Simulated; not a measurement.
# WK2B6, r2SCAN: a self-consistent calculation at fixed positions

Program: an electronic-structure code (development build), plane waves with its own PAW datasets. The cell is a known structure type with other elements put in, at an estimated volume. It was generated, and needn't be a real material.

## Input

Lengths are in Å, energies in eV and positions fractional. Keys for the starting density, mixing and convergence are left out.

```yaml
crystal:
  lattice:
    - [0.0, 3.962935, 3.962935]
    - [3.962935, 0.0, 3.962935]
    - [3.962935, 3.962935, 0.0]
  atoms:
    - { symbol: W, position: [0.0, 0.0, 0.0] }
    - { symbol: K, position: [0.25, 0.25, 0.25] }
    - { symbol: K, position: [0.75, 0.75, 0.75] }
    - { symbol: B, position: [0.237, 0.763, 0.763] }
    - { symbol: B, position: [0.763, 0.237, 0.763] }
    - { symbol: B, position: [0.763, 0.237, 0.237] }
    - { symbol: B, position: [0.237, 0.763, 0.237] }
    - { symbol: B, position: [0.763, 0.763, 0.237] }
    - { symbol: B, position: [0.237, 0.237, 0.763] }
kpoints:
  mp_grid: { grid: [4, 4, 4], shift: [0.0, 0.0, 0.0] }
magnetization:
  spin_polarized: false
scf:
  occupations: { method: fermi_dirac }
  lower_state_search: "off"
hamiltonian:
  pseudopotentials: { kind: paw }
  xc: r2scan
basis:
  ecutwfc: 500
```

## Result

- Free energy: -14401.1179 eV per cell, -1600.1242 eV per atom (its zero depends on the PAW datasets)
- Energy extrapolated to zero smearing: -14401.0501 eV per cell
- Valence electrons: 50
- k-points at the start of the run: 8
- Spin: not polarised

Electrons near each atom are the smooth valence density's integral over a sphere (radii in Å: W 1.40, K 1.40, B 1.15). The spheres may overlap, only waves up to 11 Å⁻¹ are summed, and the values aren't ionic charges.

| Atom | Electrons |
|---|---|
| W 1 | 14.55 |
| K 2 | 8.12 |
| K 3 | 8.12 |
| B 4 | 2.67 |
| B 5 | 2.67 |
| B 6 | 2.67 |
| B 7 | 2.67 |
| B 8 | 2.67 |
| B 9 | 2.67 |

Long-wave Fourier components of the smooth valence density, as its integral over the cell times exp(-iG·r), in electrons:

| h k l | d, Å | Re | Im |
|---|---|---|---|
| 0 1 0 | 4.576 | 11.5 | 0.00 |
| 1 0 0 | 4.576 | 11.5 | 0.00 |
| 0 0 1 | 4.576 | 11.5 | 0.00 |
| 1 1 1 | 4.576 | 11.5 | 0.00 |
| 0 1 1 | 3.963 | 0.99 | 0.00 |
| 1 0 1 | 3.963 | 0.99 | 0.00 |
| 1 1 0 | 3.963 | 0.99 | 0.00 |
| 1 -1 0 | 2.802 | 14.4 | 0.00 |
| 0 1 -1 | 2.802 | 14.4 | 0.00 |
| 1 0 -1 | 2.802 | 14.4 | 0.00 |
| 1 1 2 | 2.802 | 14.4 | 0.00 |
| 1 2 1 | 2.802 | 14.4 | 0.00 |
| 2 1 1 | 2.802 | 14.4 | 0.00 |
| 0 2 1 | 2.390 | 5.25 | 0.00 |

This state isn't known to be the ground state.
